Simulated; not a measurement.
# Cd24Lu8, a composed functional: a self-consistent calculation at fixed positions

Program: an electronic-structure code (development build), plane waves with its own PAW datasets. The cell is a slab in vacuum. It was generated, and needn't be a real material.

## Input

Lengths are in Å, energies in eV and positions fractional. Keys for the starting density, mixing and convergence are left out.

```yaml
crystal:
  lattice:
    - [7.967329, 0.0, 0.0]
    - [1.756372, 6.007562, 0.0]
    - [0.0, 0.0, 21.74852]
  atoms:
    - { symbol: Cd, position: [0.88653, 0.268655, 0.017968] }
    - { symbol: Cd, position: [0.327895, 0.132819, 0.205809] }
    - { symbol: Cd, position: [0.726918, 0.05663, 0.340038] }
    - { symbol: Cd, position: [0.107067, 0.854307, 0.51712] }
    - { symbol: Cd, position: [0.248653, 0.632439, 0.045591] }
    - { symbol: Cd, position: [0.671763, 0.507034, 0.225622] }
    - { symbol: Cd, position: [0.107308, 0.38212, 0.398111] }
    - { symbol: Cd, position: [0.481071, 0.217275, 0.553986] }
    - { symbol: Cd, position: [0.054029, 0.01407, 0.127082] }
    - { symbol: Cd, position: [0.468406, 0.931684, 0.308316] }
    - { symbol: Cd, position: [0.812225, 0.709336, 0.474912] }
    - { symbol: Cd, position: [0.196573, 0.617981, 0.627853] }
    - { symbol: Cd, position: [0.557886, 0.755843, 0.113334] }
    - { symbol: Cd, position: [0.003278, 0.637206, 0.266354] }
    - { symbol: Cd, position: [0.403048, 0.570658, 0.44042] }
    - { symbol: Cd, position: [0.807747, 0.347751, 0.618912] }
    - { symbol: Lu, position: [0.631672, 0.297263, 0.09656] }
    - { symbol: Lu, position: [0.016939, 0.192045, 0.265456] }
    - { symbol: Lu, position: [0.427835, 0.006933, 0.436561] }
    - { symbol: Lu, position: [0.822862, 0.847691, 0.58564] }
    - { symbol: Lu, position: [0.976366, 0.496198, 0.148336] }
    - { symbol: Lu, position: [0.394253, 0.344425, 0.306797] }
    - { symbol: Lu, position: [0.773926, 0.237774, 0.474604] }
    - { symbol: Lu, position: [0.185969, 0.167152, 0.626481] }
    - { symbol: Cd, position: [0.872497, 0.807593, 0.018351] }
    - { symbol: Cd, position: [0.300429, 0.674509, 0.199186] }
    - { symbol: Cd, position: [0.705492, 0.501266, 0.364141] }
    - { symbol: Cd, position: [0.106987, 0.378844, 0.521286] }
    - { symbol: Cd, position: [0.294765, 0.167701, 0.061716] }
    - { symbol: Cd, position: [0.719252, 0.950776, 0.245485] }
    - { symbol: Cd, position: [0.093172, 0.895148, 0.386829] }
    - { symbol: Cd, position: [0.505369, 0.674246, 0.56871] }
kpoints:
  mp_grid: { grid: [3, 3, 1], shift: [0.5, 0.5, 0.0] }
magnetization:
  spin_polarized: false
scf:
  occupations: { method: fermi_dirac }
  lower_state_search: "off"
hamiltonian:
  pseudopotentials: { kind: paw }
  xc:
    exchange: { pbe: { weight: 1.0, kappa: 1.154, mu: 0.1642 } }
    correlation: pbesol
basis:
  ecutwfc: 420
```

## Result

- Free energy: -314698.3697 eV per cell, -9834.3241 eV per atom (its zero depends on the PAW datasets)
- Energy extrapolated to zero smearing: -314698.0358 eV per cell
- Valence electrons: 680
- k-points at the start of the run: 5
- Spin: not polarised

Electrons near each atom are the smooth valence density's integral over a sphere (radii in Å: Cd 1.40, Lu 1.40). The spheres may overlap, only waves up to 11 Å⁻¹ are summed, and the values aren't ionic charges.

| Atom | Electrons |
|---|---|
| Cd 1 | 18.79 |
| Cd 2 | 19.01 |
| Cd 3 | 19.38 |
| Cd 4 | 18.95 |
| Cd 5 | 18.69 |
| Cd 6 | 18.91 |
| Cd 7 | 18.87 |
| Cd 8 | 18.91 |
| Cd 9 | 18.86 |
| Cd 10 | 19.27 |
| Cd 11 | 18.99 |
| Cd 12 | 18.84 |
| Cd 13 | 18.81 |
| Cd 14 | 19.01 |
| Cd 15 | 18.88 |
| Cd 16 | 18.78 |
| Lu 17 | 22.84 |
| Lu 18 | 22.96 |
| Lu 19 | 22.90 |
| Lu 20 | 22.95 |
| Lu 21 | 22.90 |
| Lu 22 | 23.10 |
| Lu 23 | 22.88 |
| Lu 24 | 22.87 |
| Cd 25 | 18.64 |
| Cd 26 | 18.83 |
| Cd 27 | 18.87 |
| Cd 28 | 19.00 |
| Cd 29 | 18.76 |
| Cd 30 | 19.33 |
| Cd 31 | 18.78 |
| Cd 32 | 18.77 |

Long-wave Fourier components of the smooth valence density, as its integral over the cell times exp(-iG·r), in electrons:

| h k l | d, Å | Re | Im |
|---|---|---|---|
| 0 0 1 | 21.748 | -147 | -245 |
| 0 0 2 | 10.874 | 73.3 | -110 |
| 1 0 0 | 7.647 | 28.5 | -1.93 |
| 0 0 3 | 7.250 | 3.87 | 25.3 |
| 1 0 1 | 7.214 | 18.5 | 19.9 |
| 1 0 -1 | 7.214 | 2.77 | -13.0 |
| 1 0 2 | 6.255 | -1.28 | -17.3 |
| 1 0 -2 | 6.255 | 35.1 | 36.1 |
| 0 1 0 | 6.008 | -9.44 | -27.2 |
| 0 1 1 | 5.791 | -15.5 | -2.59 |
| 0 1 -1 | 5.791 | 8.45 | 5.83 |
| 1 1 0 | 5.539 | -11.7 | -4.49 |
| 0 0 4 | 5.437 | -7.68 | -75.3 |
| 1 1 1 | 5.368 | 6.27 | 3.00 |

This state isn't known to be the ground state.
